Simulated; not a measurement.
# Se2CuSc, HSE06: a self-consistent calculation at fixed positions

Program: an electronic-structure code (development build), plane waves with its own PAW datasets. The cell is a known structure type with other elements put in, then strained and with its atoms displaced. It was generated, and needn't be a real material.

## Input

Lengths are in Å, energies in eV and positions fractional. Keys for the starting density, mixing and convergence are left out.

```yaml
crystal:
  lattice:
    - [1.956173, 3.47107, -0.039819]
    - [-1.933416, 3.457931, -0.038958]
    - [-0.001408, -0.074291, 6.53875]
  atoms:
    - { symbol: Se, position: [0.29454, 0.376767, 0.758552] }
    - { symbol: Se, position: [0.632054, 0.674413, 0.232076] }
    - { symbol: Cu, position: [0.357668, 0.386647, 0.416061], spin: 1.0 }
    - { symbol: Sc, position: [0.998746, 0.000428, 0.994826] }
kpoints:
  mp_grid: { grid: [3, 3, 2], shift: [0, 0, 0] }
magnetization:
  spin_polarized: true
scf:
  occupations: { method: cold, width: 0.081 }
hamiltonian:
  pseudopotentials: { kind: paw }
  xc: hse06
basis:
  ecutwfc: 420
```

## Result

The hybrid ran on the mesh above. Its free energy and density were then corrected to a 5×5×3 mesh, by adding the change that a PBE run showed between the two meshes.

- Free energy: -19706.1155 eV per cell, -4926.5289 eV per atom (its zero depends on the PAW datasets)
- Valence electrons: 62
- k-points at the start of the run: 10
- Spin: collinear, with every site's spin moment under 0.01 μB

Electrons near each atom are the smooth valence density's integral over a sphere (radii in Å: Se 1.40, Cu 1.40, Sc 1.40). The spheres may overlap, only waves up to 11 Å⁻¹ are summed, and the values aren't ionic charges.

| Atom | Electrons |
|---|---|
| Se 1 | 15.20 |
| Se 2 | 15.21 |
| Cu 3 | 18.56 |
| Sc 4 | 9.39 |

Long-wave Fourier components of the smooth valence density, as its integral over the cell times exp(-iG·r), in electrons:

| h k l | d, Å | Re | Im |
|---|---|---|---|
| 0 0 1 | 6.537 | -3.60 | -8.50 |
| 1 1 0 | 3.464 | -3.37 | 14.8 |
| 1 0 0 | 3.401 | -14.0 | -14.6 |
| 0 1 0 | 3.382 | -18.6 | -7.78 |
| 0 0 2 | 3.269 | -8.55 | 12.3 |
| 1 1 -1 | 3.090 | 18.8 | -12.4 |
| 1 1 1 | 3.032 | -6.56 | -14.3 |
| 1 0 -1 | 3.031 | 0.35 | 1.07 |
| 0 1 -1 | 3.017 | 2.30 | 6.00 |
| 1 0 1 | 3.003 | 25.8 | 19.3 |
| 0 1 1 | 2.991 | 27.1 | 11.8 |
| 1 1 -2 | 2.405 | 26.6 | 6.62 |
| 1 0 -2 | 2.370 | -1.81 | 2.80 |
| 0 1 -2 | 2.363 | 0.76 | 2.24 |

This state isn't known to be the ground state.
